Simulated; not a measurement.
# TiNaSe2, a composed functional: a self-consistent calculation at fixed positions

Program: an electronic-structure code (development build), plane waves with its own PAW datasets. The cell is a known structure type with other elements put in, at an estimated volume. It was generated, and needn't be a real material.

## Input

Lengths are in Å, energies in eV and positions fractional. Keys for the starting density, mixing and convergence are left out.

```yaml
crystal:
  lattice:
    - [1.813616, 3.141272, 0.0]
    - [-1.813616, 3.141272, 0.0]
    - [-1.813616, 1.047087, 7.172904]
  atoms:
    - { symbol: Ti, position: [0.0, 0.0, 0.0], spin: 1.0 }
    - { symbol: Na, position: [0.5, 0.0, 0.5] }
    - { symbol: Se, position: [0.274, 0.452, 0.822] }
    - { symbol: Se, position: [0.726, 0.548, 0.178] }
kpoints:
  mp_grid: { grid: [6, 6, 3], shift: [0, 0, 0] }
magnetization:
  spin_polarized: true
scf:
  occupations: { method: fermi_dirac }
hamiltonian:
  pseudopotentials: { kind: paw }
  xc:
    exchange: hjs_pbesol
    correlation: pbesol
    exx: { coeff: 0.298, omega: 0.3 }
basis:
  ecutwfc: 420
```

## Result

- Free energy: -14848.6708 eV per cell, -3712.1677 eV per atom (its zero depends on the PAW datasets)
- Energy extrapolated to zero smearing: -14848.6704 eV per cell
- Valence electrons: 53
- k-points at the start of the run: 34
- Spin: collinear
- Total spin moment of the cell: about 1.0 μB

Electrons near each atom are the smooth valence density's integral over a sphere (radii in Å: Ti 1.40, Na 1.40, Se 1.40). The spheres may overlap, only waves up to 11 Å⁻¹ are summed, and the values aren't ionic charges. The spin moments are the program's own, from other spheres that don't overlap.

| Atom | Electrons | Spin moment, μB |
|---|---|---|
| Ti 1 | 11.26 | 0.76 |
| Na 2 | 8.23 | 0.01 |
| Se 3 | 15.35 | -0.01 |
| Se 4 | 15.35 | -0.01 |

Long-wave Fourier components of the smooth valence density, as its integral over the cell times exp(-iG·r), in electrons:

| h k l | d, Å | Re | Im |
|---|---|---|---|
| 0 0 1 | 7.173 | 15.5 | 0.00 |
| 0 0 2 | 3.587 | 0.14 | 0.00 |
| 0 1 1 | 3.108 | -2.59 | 0.00 |
| 1 0 0 | 3.108 | -2.59 | 0.00 |
| 1 1 0 | 3.108 | -2.59 | 0.00 |
| 0 1 0 | 3.015 | -7.01 | 0.00 |
| 1 0 -1 | 3.015 | -7.01 | 0.00 |
| 1 1 1 | 3.015 | -7.01 | 0.00 |
| 1 1 -1 | 2.713 | 29.9 | 0.00 |
| 0 1 2 | 2.713 | 29.9 | 0.00 |
| 1 0 1 | 2.713 | 29.9 | 0.00 |
| 0 1 -1 | 2.537 | -13.2 | 0.00 |
| 1 0 -2 | 2.537 | -13.2 | 0.00 |
| 1 1 2 | 2.537 | -13.2 | 0.00 |

This state isn't known to be the ground state.
